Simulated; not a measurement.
# LaIr3B2, a composed functional: a self-consistent calculation at fixed positions

Program: an electronic-structure code (development build), plane waves with its own PAW datasets. The cell is strained, with displaced atoms. It was generated, and needn't be a real material.

## Input

Lengths are in Å, energies in eV and positions fractional. Keys for the starting density, mixing and convergence are left out.

```yaml
crystal:
  lattice:
    - [5.586966, 0.000526, -0.000628]
    - [-2.793028, 4.839551, 0.000981]
    - [-0.000353, 0.000433, 3.140039]
  atoms:
    - { symbol: La, position: [0.994247, 0.991508, 0.005525] }
    - { symbol: Ir, position: [0.495522, 0.994942, 0.49812] }
    - { symbol: Ir, position: [0.484507, 0.489981, 0.512711] }
    - { symbol: Ir, position: [2.0e-06, 0.502404, 0.515688] }
    - { symbol: B, position: [0.327392, 0.6701, 0.007652] }
    - { symbol: B, position: [0.66953, 0.323864, 0.989536] }
kpoints:
  mp_grid: { grid: [4, 4, 6], shift: [0.0, 0.0, 0.0] }
magnetization:
  spin_polarized: false
scf:
  occupations: { method: fermi_dirac }
  lower_state_search: "off"
hamiltonian:
  pseudopotentials: { kind: paw }
  xc: { exchange: r2scan, correlation: pbe }
basis:
  ecutwfc: 500
```

## Result

- Free energy: -42421.3382 eV per cell, -7070.2230 eV per atom (its zero depends on the PAW datasets)
- Energy extrapolated to zero smearing: -42421.3019 eV per cell
- Valence electrons: 68
- k-points at the start of the run: 52
- Spin: not polarised

Electrons near each atom are the smooth valence density's integral over a sphere (radii in Å: La 1.40, Ir 1.40, B 1.15). The spheres may overlap, only waves up to 11 Å⁻¹ are summed, and the values aren't ionic charges.

| Atom | Electrons |
|---|---|
| La 1 | 8.32 |
| Ir 2 | 16.29 |
| Ir 3 | 16.19 |
| Ir 4 | 16.28 |
| B 5 | 3.10 |
| B 6 | 3.03 |

Long-wave Fourier components of the smooth valence density, as its integral over the cell times exp(-iG·r), in electrons:

| h k l | d, Å | Re | Im |
|---|---|---|---|
| 0 1 0 | 4.840 | -8.58 | 0.13 |
| 1 0 0 | 4.839 | -8.57 | -1.49 |
| 1 -1 0 | 4.838 | -8.99 | 0.21 |
| 0 0 1 | 3.140 | -23.9 | 1.63 |
| 1 1 0 | 2.794 | -3.77 | 1.42 |
| 1 -2 0 | 2.794 | -3.64 | 0.56 |
| 2 -1 0 | 2.793 | -3.56 | -1.09 |
| 0 1 1 | 2.635 | 10.8 | -1.50 |
| 1 -1 -1 | 2.634 | 10.4 | -0.05 |
| 1 0 -1 | 2.634 | 10.7 | 1.03 |
| 1 0 1 | 2.634 | 10.6 | 1.34 |
| 0 1 -1 | 2.634 | 10.5 | 2.07 |
| 1 -1 1 | 2.634 | 10.6 | -0.42 |
| 0 2 0 | 2.420 | 24.5 | 1.44 |

This state isn't known to be the ground state.
